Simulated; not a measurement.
# Pa, PBE: a self-consistent calculation at fixed positions

Program: an electronic-structure code (development build), plane waves with its own PAW datasets. The cell matches entry 1537782 of the Crystallography Open Database, at 0.998 times its volume per atom.

## Input

Lengths are in Å, energies in eV and positions fractional. Keys for the starting density, mixing and convergence are left out.

```yaml
crystal:
  lattice:
    - [-1.968555, 1.968555, 1.62081]
    - [1.968555, -1.968555, 1.62081]
    - [1.968555, 1.968555, -1.62081]
  atoms:
    - { symbol: Pa, position: [0.0, 0.0, 0.0] }
kpoints:
  mp_grid: { grid: [7, 7, 6], shift: [0.0, 0.0, 0.0] }
magnetization:
  spin_polarized: false
scf:
  occupations: { method: fermi_dirac }
  lower_state_search: "off"
hamiltonian:
  pseudopotentials: { kind: paw }
  xc: pbe
basis:
  ecutwfc: 420
```

## Result

- Free energy: -13647.8698 eV per cell, -13647.8698 eV per atom (its zero depends on the PAW datasets)
- Energy extrapolated to zero smearing: -13647.8315 eV per cell
- Valence electrons: 13
- k-points at the start of the run: 88
- Spin: not polarised

Electrons near each atom are the smooth valence density's integral over a sphere (radii in Å: Pa 1.40). The spheres may overlap, only waves up to 11 Å⁻¹ are summed, and the values aren't ionic charges.

| Atom | Electrons |
|---|---|
| Pa 1 | 10.00 |

Long-wave Fourier components of the smooth valence density, as its integral over the cell times exp(-iG·r), in electrons:

| h k l | d, Å | Re | Im |
|---|---|---|---|
| 0 0 1 | 2.784 | 4.01 | 0.00 |
| 1 -1 0 | 2.784 | 4.03 | 0.00 |
| 1 0 0 | 2.502 | 3.12 | 0.00 |
| 1 0 -1 | 2.502 | 3.12 | 0.00 |
| 0 1 0 | 2.502 | 3.12 | 0.00 |
| 0 1 -1 | 2.502 | 3.12 | 0.00 |
| 1 -1 1 | 1.969 | 1.48 | 0.00 |
| 1 -1 -1 | 1.969 | 1.48 | 0.00 |
| 1 1 -1 | 1.621 | 0.58 | 0.00 |
| 0 1 1 | 1.547 | 0.36 | 0.00 |
| 0 1 -2 | 1.547 | 0.36 | 0.00 |
| 1 0 1 | 1.547 | 0.36 | 0.00 |
| 1 0 -2 | 1.547 | 0.36 | 0.00 |
| 1 -2 0 | 1.547 | 0.36 | 0.00 |

This state isn't known to be the ground state.
